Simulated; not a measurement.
# CaF6Nb, r2SCAN +U: a self-consistent calculation at fixed positions

Program: an electronic-structure code (development build), plane waves with its own PAW datasets. The cell is a known structure type with other elements put in, then strained and with its atoms displaced. It was generated, and needn't be a real material.

## Input

Lengths are in Å, energies in eV and positions fractional. Keys for the starting density, mixing and convergence are left out.

```yaml
crystal:
  lattice:
    - [2.854112, 1.736362, 4.645009]
    - [-2.93588, 1.729739, 4.697424]
    - [-2.900731, -4.983543, -0.051196]
  atoms:
    - { symbol: Ca, position: [0.998957, 0.500635, 0.500971] }
    - { symbol: F, position: [0.463289, 0.726843, 0.222706] }
    - { symbol: F, position: [0.957653, 0.241034, 0.719767] }
    - { symbol: F, position: [0.964062, 0.227088, 0.232616] }
    - { symbol: F, position: [0.535337, 0.27021, 0.767534] }
    - { symbol: F, position: [0.050953, 0.761059, 0.771616] }
    - { symbol: F, position: [0.054107, 0.759952, 0.281675] }
    - { symbol: Nb, position: [0.011602, 0.989933, 0.006358], spin: 1.0 }
kpoints:
  mp_grid: { grid: [5, 4, 4], shift: [0.0, 0.5, 0.0] }
magnetization:
  spin_polarized: true
scf:
  occupations: { method: methfessel_paxton, width: 0.2301 }
hamiltonian:
  pseudopotentials: { kind: paw }
  xc: r2scan
  hubbard:
    projectors: all-electron-ortho-atomic
    sites: [{ species: Nb, l: d, u_eff: 2.89 }]
    double_counting: amf
basis:
  ecutwfc: 500
```

## Result

- Free energy: -11254.9692 eV per cell, -1406.8711 eV per atom (its zero depends on the PAW datasets)
- Energy extrapolated to zero smearing: -11254.9692 eV per cell
- Valence electrons: 65
- k-points at the start of the run: 40
- Spin: collinear
- Total spin moment of the cell: about 1.0 μB

Electrons near each atom are the smooth valence density's integral over a sphere (radii in Å: Ca 1.40, F 0.96, Nb 1.40). The spheres may overlap, only waves up to 11 Å⁻¹ are summed, and the values aren't ionic charges. The spin moments are the program's own, from other spheres that don't overlap.

| Atom | Electrons | Spin moment, μB |
|---|---|---|
| Ca 1 | 8.74 | 0.00 |
| F 2 | 6.87 | 0.03 |
| F 3 | 6.79 | 0.02 |
| F 4 | 6.82 | 0.02 |
| F 5 | 6.82 | 0.02 |
| F 6 | 6.83 | 0.03 |
| F 7 | 6.81 | 0.03 |
| Nb 8 | 12.40 | 0.36 |

Eigenvalues of the Hubbard occupation matrices (spin up; spin down):

- Nb 8 4d: 0.18 0.18 0.26 0.27 0.94; 0.15 0.19 0.19 0.27 0.28

Long-wave Fourier components of the smooth valence density, as its integral over the cell times exp(-iG·r), in electrons:

| h k l | d, Å | Re | Im |
|---|---|---|---|
| 0 1 0 | 4.753 | 2.25 | 0.59 |
| 1 0 -1 | 4.715 | 2.43 | -0.39 |
| 1 1 0 | 4.643 | 15.8 | -0.27 |
| 0 0 1 | 4.642 | 2.71 | -0.22 |
| 1 1 -1 | 4.111 | 27.4 | 0.59 |
| 0 1 1 | 4.068 | 27.3 | 0.22 |
| 1 0 0 | 4.002 | 26.9 | -1.62 |
| 1 2 0 | 2.901 | 1.80 | 0.72 |
| 1 -1 -1 | 2.895 | 1.15 | 0.30 |
| 1 0 -2 | 2.883 | 1.12 | 0.07 |
| 0 1 -1 | 2.876 | 1.14 | 1.45 |
| 2 1 -1 | 2.859 | 1.61 | 0.23 |
| 1 1 1 | 2.812 | 1.80 | -0.92 |
| 1 2 -1 | 2.486 | -1.60 | 0.76 |

This state isn't known to be the ground state.
